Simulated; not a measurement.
# P6Zn6Pr2, RPBE: a self-consistent calculation at fixed positions

Program: an electronic-structure code (development build), plane waves with its own PAW datasets. The cell is a slab in vacuum. It was generated, and needn't be a real material.

## Input

Lengths are in Å, energies in eV and positions fractional. Keys for the starting density, mixing and convergence are left out.

```yaml
crystal:
  lattice:
    - [4.053892, 0.0, 0.0]
    - [0.178819, -20.146306, 0.0]
    - [0.0, 0.0, 13.17297]
  atoms:
    - { symbol: P, position: [0.422792, 0.577807, 0.058963] }
    - { symbol: P, position: [0.913381, 0.096486, 0.143685] }
    - { symbol: P, position: [0.468735, 0.913669, 0.038144] }
    - { symbol: P, position: [0.934819, 0.419633, 0.130909] }
    - { symbol: Zn, position: [0.412078, 0.1205, 0.033672] }
    - { symbol: Zn, position: [0.931038, 0.632753, 0.122594] }
    - { symbol: Zn, position: [0.430852, 0.363284, 0.056901] }
    - { symbol: Zn, position: [0.905569, 0.870116, 0.122439] }
    - { symbol: Zn, position: [0.437444, 0.750231, 0.034749] }
    - { symbol: Zn, position: [0.922431, 0.24602, 0.127488] }
    - { symbol: P, position: [0.442216, 0.246345, 0.046358] }
    - { symbol: P, position: [0.916315, 0.756251, 0.139479] }
    - { symbol: Pr, position: [0.452095, 0.996191, 0.225708] }
    - { symbol: Pr, position: [0.415469, 0.509494, 0.212705] }
kpoints:
  mp_grid: { grid: [5, 1, 1], shift: [0.5, 0.0, 0.0] }
magnetization:
  spin_polarized: false
scf:
  occupations: { method: fermi_dirac }
  lower_state_search: "off"
hamiltonian:
  pseudopotentials: { kind: paw }
  xc: rpbe
basis:
  ecutwfc: 420
```

## Result

- Free energy: -38386.7194 eV per cell, -2741.9085 eV per atom (its zero depends on the PAW datasets)
- Energy extrapolated to zero smearing: -38386.2023 eV per cell
- Valence electrons: 128
- k-points at the start of the run: 3
- Spin: not polarised

Electrons near each atom are the smooth valence density's integral over a sphere (radii in Å: P 1.39, Zn 1.40, Pr 1.40). The spheres may overlap, only waves up to 11 Å⁻¹ are summed, and the values aren't ionic charges.

| Atom | Electrons |
|---|---|
| P 1 | 4.52 |
| P 2 | 4.31 |
| P 3 | 4.28 |
| P 4 | 4.37 |
| Zn 5 | 10.97 |
| Zn 6 | 11.17 |
| Zn 7 | 11.11 |
| Zn 8 | 11.32 |
| Zn 9 | 10.98 |
| Zn 10 | 11.22 |
| P 11 | 4.58 |
| P 12 | 4.46 |
| Pr 13 | 10.37 |
| Pr 14 | 10.55 |

Long-wave Fourier components of the smooth valence density, as its integral over the cell times exp(-iG·r), in electrons:

| h k l | d, Å | Re | Im |
|---|---|---|---|
| 0 1 0 | 20.146 | 1.25 | 1.02 |
| 0 0 1 | 13.173 | 86.9 | -73.0 |
| 0 1 1 | 11.025 | 2.52 | 0.20 |
| 0 1 -1 | 11.025 | -1.74 | -1.24 |
| 0 2 0 | 10.073 | -2.86 | -1.39 |
| 0 2 1 | 8.002 | -16.8 | -9.86 |
| 0 2 -1 | 8.002 | -16.1 | 8.48 |
| 0 3 0 | 6.715 | -0.91 | 2.11 |
| 0 0 2 | 6.587 | 17.1 | -76.8 |
| 0 1 2 | 6.260 | 2.70 | 0.17 |
| 0 1 -2 | 6.260 | -0.31 | -6.63 |
| 0 3 1 | 5.983 | 6.20 | -2.37 |
| 0 3 -1 | 5.983 | -8.85 | -2.20 |
| 0 2 2 | 5.513 | -26.4 | 9.94 |

This state isn't known to be the ground state.
